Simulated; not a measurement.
# Sc4Ni8, PBE: a self-consistent calculation at fixed positions

Program: an electronic-structure code (development build), plane waves with its own PAW datasets. The cell is strained, with displaced atoms. It was generated, and needn't be a real material.

## Input

Lengths are in Å, energies in eV and positions fractional. Keys for the starting density, mixing and convergence are left out.

```yaml
crystal:
  lattice:
    - [-3.430071, 0.065254, 3.529394]
    - [3.564897, 0.027444, 3.66422]
    - [-0.03781, 6.910789, 0.092699]
  atoms:
    - { symbol: Sc, position: [0.996667, 0.977898, 0.004675] }
    - { symbol: Sc, position: [0.517885, 0.500999, 0.499783] }
    - { symbol: Sc, position: [0.971737, 0.459387, 0.256757] }
    - { symbol: Sc, position: [0.485158, 0.030269, 0.746004] }
    - { symbol: Ni, position: [0.008546, 0.264915, 0.634218] }
    - { symbol: Ni, position: [0.487364, 0.721401, 0.113642] }
    - { symbol: Ni, position: [0.237874, 0.507099, 0.893529] }
    - { symbol: Ni, position: [0.74057, 0.009905, 0.368502] }
    - { symbol: Ni, position: [0.238575, 0.004276, 0.379366] }
    - { symbol: Ni, position: [0.78787, 0.493081, 0.870257] }
    - { symbol: Ni, position: [0.026129, 0.740575, 0.618988] }
    - { symbol: Ni, position: [0.489895, 0.255337, 0.124263] }
kpoints:
  mp_grid: { grid: [4, 4, 3], shift: [0.0, 0.5, 0.5] }
magnetization:
  spin_polarized: false
scf:
  occupations: { method: fermi_dirac }
  lower_state_search: "off"
hamiltonian:
  pseudopotentials: { kind: paw }
  xc: pbe
basis:
  ecutwfc: 420
```

## Result

- Free energy: -55266.2755 eV per cell, -4605.5230 eV per atom (its zero depends on the PAW datasets)
- Energy extrapolated to zero smearing: -55266.1141 eV per cell
- Valence electrons: 188
- k-points at the start of the run: 24
- Spin: not polarised

Electrons near each atom are the smooth valence density's integral over a sphere (radii in Å: Sc 1.40, Ni 1.38). The spheres may overlap, only waves up to 11 Å⁻¹ are summed, and the values aren't ionic charges.

| Atom | Electrons |
|---|---|
| Sc 1 | 9.52 |
| Sc 2 | 9.57 |
| Sc 3 | 9.65 |
| Sc 4 | 9.53 |
| Ni 5 | 17.87 |
| Ni 6 | 17.77 |
| Ni 7 | 17.94 |
| Ni 8 | 17.76 |
| Ni 9 | 17.79 |
| Ni 10 | 17.90 |
| Ni 11 | 17.77 |
| Ni 12 | 17.82 |

Long-wave Fourier components of the smooth valence density, as the integral over the cell of the density times exp(-iG·r), in electrons:

| h k l | d, Å | Re | Im |
|---|---|---|---|
| 0 0 1 | 6.909 | 1.61 | -0.44 |
| 0 1 0 | 5.110 | -5.89 | -4.27 |
| 1 0 0 | 4.918 | 5.04 | -4.32 |
| 0 1 1 | 4.129 | -30.5 | -25.3 |
| 0 1 -1 | 4.088 | -27.8 | 28.6 |
| 1 0 1 | 4.058 | -22.6 | 29.0 |
| 1 0 -1 | 3.958 | -27.2 | -30.9 |
| 1 1 0 | 3.594 | 0.68 | -1.21 |
| 1 -1 0 | 3.495 | -6.89 | -2.26 |
| 0 0 2 | 3.454 | 3.75 | -0.37 |
| 1 1 1 | 3.224 | 0.86 | -3.22 |
| 1 1 -1 | 3.154 | -0.10 | 8.91 |
| 1 -1 1 | 3.134 | 3.55 | -4.24 |
| 1 -1 -1 | 3.104 | -1.04 | 11.5 |

This state isn't known to be the ground state. Spin polarisation was switched off, and a magnetic state may lie much lower.
